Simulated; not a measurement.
# Rh6Nd2B2, PBE: a self-consistent calculation at fixed positions

Program: an electronic-structure code (development build), plane waves with its own PAW datasets. The cell matches entry 1511263 of the Crystallography Open Database, at 0.969 times its volume per atom.

## Input

Lengths are in Å, energies in eV and positions fractional. Keys for the starting density, mixing and convergence are left out.

```yaml
crystal:
  lattice:
    - [4.16621887, 4.16621887, 0.0]
    - [4.16621887, -4.16621887, 0.0]
    - [0.0, 0.0, 4.16621887]
  atoms:
    - { symbol: Rh, position: [0.25, 0.75, 0.5] }
    - { symbol: Rh, position: [0.75, 0.25, 0.5] }
    - { symbol: Rh, position: [0.25, 0.25, 0.5] }
    - { symbol: Rh, position: [0.75, 0.75, 0.5] }
    - { symbol: Rh, position: [0.0, 0.5, 0.0] }
    - { symbol: Rh, position: [0.5, 0.0, 0.0] }
    - { symbol: Nd, position: [0.0, 0.0, 0.0] }
    - { symbol: Nd, position: [0.5, 0.5, 0.0] }
    - { symbol: B, position: [0.0, 0.5, 0.5] }
    - { symbol: B, position: [0.5, 0.0, 0.5] }
kpoints:
  mp_grid: { grid: [3, 3, 4], shift: [0.0, 0.0, 0.5] }
magnetization:
  spin_polarized: true
scf:
  occupations: { method: fermi_dirac, width: 0.148 }
hamiltonian:
  pseudopotentials: { kind: paw }
  xc: pbe
basis:
  ecutwfc: 420
```

## Result

- Free energy: -53397.7899 eV per cell, -5339.7790 eV per atom (its zero depends on the PAW datasets)
- Energy extrapolated to zero smearing: -53397.3642 eV per cell
- Valence electrons: 136
- k-points at the start of the run: 18 (the crystal's symmetry wasn't imposed)
- Spin: collinear
- Total spin moment of the cell: about 5.6 μB

Electrons near each atom are the smooth valence density's integral over a sphere (radii in Å: Rh 1.40, Nd 1.40, B 1.15). The spheres may overlap, only waves up to 11 Å⁻¹ are summed, and the values aren't ionic charges. The spin moments are the program's own, from other spheres that don't overlap.

| Atom | Electrons | Spin moment, μB |
|---|---|---|
| Rh 1 | 16.54 | -0.07 |
| Rh 2 | 16.54 | -0.07 |
| Rh 3 | 16.54 | -0.07 |
| Rh 4 | 16.54 | -0.07 |
| Rh 5 | 16.54 | -0.08 |
| Rh 6 | 16.54 | -0.08 |
| Nd 7 | 11.73 | 2.93 |
| Nd 8 | 11.73 | 2.93 |
| B 9 | 3.48 | 0.00 |
| B 10 | 3.47 | 0.00 |

Long-wave Fourier components of the smooth valence density, as its integral over the cell times exp(-iG·r), in electrons:

| h k l | d, Å | Re | Im |
|---|---|---|---|
| 0 0 1 | 4.166 | -12.1 | 0.00 |
| 1 1 0 | 4.166 | -12.1 | 0.00 |
| 1 -1 0 | 4.166 | -12.1 | 0.00 |
| 0 2 0 | 2.946 | -5.73 | 0.00 |
| 1 1 1 | 2.946 | -5.73 | 0.00 |
| 1 1 -1 | 2.946 | -5.73 | 0.00 |
| 1 -1 1 | 2.946 | -5.73 | 0.00 |
| 1 -1 -1 | 2.946 | -5.73 | 0.00 |
| 2 0 0 | 2.946 | -5.73 | 0.00 |
| 0 2 1 | 2.405 | 58.9 | 0.00 |
| 0 2 -1 | 2.405 | 58.9 | 0.00 |
| 2 0 1 | 2.405 | 58.9 | 0.00 |
| 2 0 -1 | 2.405 | 58.9 | 0.00 |
| 0 0 2 | 2.083 | 50.5 | 0.00 |

This state isn't known to be the ground state. An open f shell has many self-consistent states, and a run often ends in a higher one.
